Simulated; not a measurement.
# Br2N2C14H8, PBE: a self-consistent calculation at fixed positions

Program: an electronic-structure code (development build), plane waves with its own PAW datasets. The cell is a slab in vacuum. It was generated, and needn't be a real material.

## Input

Lengths are in Å, energies in eV and positions fractional. Keys for the starting density, mixing and convergence are left out.

```yaml
crystal:
  lattice:
    - [7.61838, 0.0, 0.0]
    - [-2.870734, 7.084748, 0.0]
    - [0.0, 0.0, 16.429841]
  atoms:
    - { symbol: Br, position: [0.950911, 0.059561, 0.048149] }
    - { symbol: Br, position: [0.162688, 0.838592, 0.235836] }
    - { symbol: "N", position: [0.39091, 0.597747, 0.149504] }
    - { symbol: "N", position: [0.624158, 0.393853, 0.3402] }
    - { symbol: C, position: [0.781034, 0.174831, 0.068359] }
    - { symbol: C, position: [0.016849, 0.97201, 0.262413] }
    - { symbol: C, position: [0.613312, 0.105861, 0.085742] }
    - { symbol: C, position: [0.823615, 0.892076, 0.276211] }
    - { symbol: C, position: [0.890714, 0.393758, 0.079944] }
    - { symbol: C, position: [0.12695, 0.184735, 0.274071] }
    - { symbol: H, position: [0.541413, 0.957728, 0.068854] }
    - { symbol: H, position: [0.742478, 0.729516, 0.26883] }
    - { symbol: H, position: [0.042244, 0.455767, 0.076902] }
    - { symbol: H, position: [0.248728, 0.226323, 0.271913] }
    - { symbol: C, position: [0.496617, 0.211352, 0.097081] }
    - { symbol: C, position: [0.719153, 0.005113, 0.293718] }
    - { symbol: C, position: [0.779221, 0.489982, 0.099875] }
    - { symbol: C, position: [0.007888, 0.282001, 0.296563] }
    - { symbol: H, position: [0.344723, 0.131553, 0.107291] }
    - { symbol: H, position: [0.563799, 0.921308, 0.300347] }
    - { symbol: H, position: [0.865495, 0.646136, 0.104803] }
    - { symbol: H, position: [0.059421, 0.419411, 0.30661] }
    - { symbol: C, position: [0.596977, 0.415348, 0.106952] }
    - { symbol: C, position: [0.826953, 0.21152, 0.303534] }
    - { symbol: C, position: [0.484951, 0.523893, 0.136705] }
    - { symbol: C, position: [0.693841, 0.291519, 0.322881] }
kpoints:
  mp_grid: { grid: [3, 3, 1], shift: [0.0, 0.0, 0.0] }
magnetization:
  spin_polarized: false
scf:
  occupations: { method: fermi_dirac, width: 0.0217 }
  lower_state_search: "off"
hamiltonian:
  pseudopotentials: { kind: paw }
  xc: pbe
basis:
  ecutwfc: 420
```

## Result

- Free energy: -9966.2458 eV per cell, -383.3171 eV per atom (its zero depends on the PAW datasets)
- Energy extrapolated to zero smearing: -9966.2458 eV per cell
- Valence electrons: 88
- k-points at the start of the run: 5
- Spin: not polarised

Electrons near each atom are the smooth valence density's integral over a sphere (radii in Å: Br 1.40, N 1.02, C 1.06, H 0.66). The spheres may overlap, only waves up to 11 Å⁻¹ are summed, and the values aren't ionic charges.

| Atom | Electrons |
|---|---|
| Br 1 | 6.27 |
| Br 2 | 6.31 |
| N 3 | 5.46 |
| N 4 | 5.31 |
| C 5 | 4.70 |
| C 6 | 4.41 |
| C 7 | 5.04 |
| C 8 | 4.61 |
| C 9 | 4.51 |
| C 10 | 4.66 |
| H 11 | 0.86 |
| H 12 | 0.78 |
| H 13 | 0.88 |
| H 14 | 1.22 |
| C 15 | 4.49 |
| C 16 | 4.47 |
| C 17 | 4.93 |
| C 18 | 4.97 |
| H 19 | 0.85 |
| H 20 | 0.83 |
| H 21 | 0.82 |
| H 22 | 1.02 |
| C 23 | 4.83 |
| C 24 | 4.95 |
| C 25 | 5.17 |
| C 26 | 5.10 |

Long-wave Fourier components of the smooth valence density, as its integral over the cell times exp(-iG·r), in electrons:

| h k l | d, Å | Re | Im |
|---|---|---|---|
| 0 0 1 | 16.430 | 25.3 | -64.7 |
| 0 0 2 | 8.215 | -19.3 | -17.8 |
| 0 1 0 | 7.085 | 4.04 | -21.0 |
| 1 0 0 | 7.061 | 4.20 | 20.5 |
| 0 1 1 | 6.506 | -14.1 | -8.81 |
| 0 1 -1 | 6.506 | 10.7 | -1.91 |
| 1 0 1 | 6.487 | 9.28 | 1.64 |
| 1 0 -1 | 6.487 | -14.6 | 9.31 |
| 1 -1 0 | 6.329 | -0.26 | 0.82 |
| 1 -1 1 | 5.906 | -1.41 | -2.30 |
| 1 -1 -1 | 5.906 | -2.65 | 1.39 |
| 0 0 3 | 5.477 | 13.5 | -6.88 |
| 0 1 2 | 5.365 | -4.53 | 3.47 |
| 0 1 -2 | 5.365 | -6.72 | -10.6 |

This state isn't known to be the ground state.
